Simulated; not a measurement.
# ReBr6K2, r2SCAN: a self-consistent calculation at fixed positions

Program: an electronic-structure code (development build), plane waves with its own PAW datasets. The cell matches entry 4124686 of the Crystallography Open Database, at 1.016 times its volume per atom.

## Input

Lengths are in Å, energies in eV and positions fractional. Keys for the starting density, mixing and convergence are left out.

```yaml
crystal:
  lattice:
    - [0.0, 5.249687, 5.249687]
    - [5.249687, 0.0, 5.249687]
    - [5.249687, 5.249687, 0.0]
  atoms:
    - { symbol: Re, position: [0.0, 0.0, 0.0] }
    - { symbol: Br, position: [0.761, 0.239, 0.239] }
    - { symbol: Br, position: [0.239, 0.761, 0.239] }
    - { symbol: Br, position: [0.239, 0.761, 0.761] }
    - { symbol: Br, position: [0.761, 0.239, 0.761] }
    - { symbol: Br, position: [0.239, 0.239, 0.761] }
    - { symbol: Br, position: [0.761, 0.761, 0.239] }
    - { symbol: K, position: [0.25, 0.25, 0.25] }
    - { symbol: K, position: [0.75, 0.75, 0.75] }
kpoints:
  mp_grid: { grid: [3, 3, 3], shift: [0.0, 0.0, 0.0] }
magnetization:
  spin_polarized: false
scf:
  occupations: { method: fermi_dirac }
  lower_state_search: "off"
hamiltonian:
  pseudopotentials: { kind: paw }
  xc: r2scan
basis:
  ecutwfc: 500
```

## Result

- Free energy: -30732.4911 eV per cell, -3414.7212 eV per atom (its zero depends on the PAW datasets)
- Energy extrapolated to zero smearing: -30732.3423 eV per cell
- Valence electrons: 75
- k-points at the start of the run: 4
- Spin: not polarised

Electrons near each atom are the smooth valence density's integral over a sphere (radii in Å: Re 1.40, Br 1.40, K 1.40). The spheres may overlap, only waves up to 11 Å⁻¹ are summed, and the values aren't ionic charges.

| Atom | Electrons |
|---|---|
| Re 1 | 13.49 |
| Br 2 | 6.13 |
| Br 3 | 6.13 |
| Br 4 | 6.13 |
| Br 5 | 6.13 |
| Br 6 | 6.13 |
| Br 7 | 6.13 |
| K 8 | 7.78 |
| K 9 | 7.78 |

Long-wave Fourier components of the smooth valence density, as its integral over the cell times exp(-iG·r), in electrons:

| h k l | d, Å | Re | Im |
|---|---|---|---|
| 0 0 1 | 6.062 | 15.0 | 0.00 |
| 0 1 0 | 6.062 | 15.0 | 0.00 |
| 1 0 0 | 6.062 | 15.0 | 0.00 |
| 1 1 1 | 6.062 | 15.0 | 0.00 |
| 0 1 1 | 5.250 | 8.51 | 0.00 |
| 1 0 1 | 5.250 | 8.51 | 0.00 |
| 1 1 0 | 5.250 | 8.51 | 0.00 |
| 0 1 -1 | 3.712 | 13.8 | 0.00 |
| 1 0 -1 | 3.712 | 13.8 | 0.00 |
| 1 1 2 | 3.712 | 13.8 | 0.00 |
| 1 2 1 | 3.712 | 13.8 | 0.00 |
| 1 -1 0 | 3.712 | 13.8 | 0.00 |
| 2 1 1 | 3.712 | 13.8 | 0.00 |
| 0 1 2 | 3.166 | 8.16 | 0.00 |

This state isn't known to be the ground state.
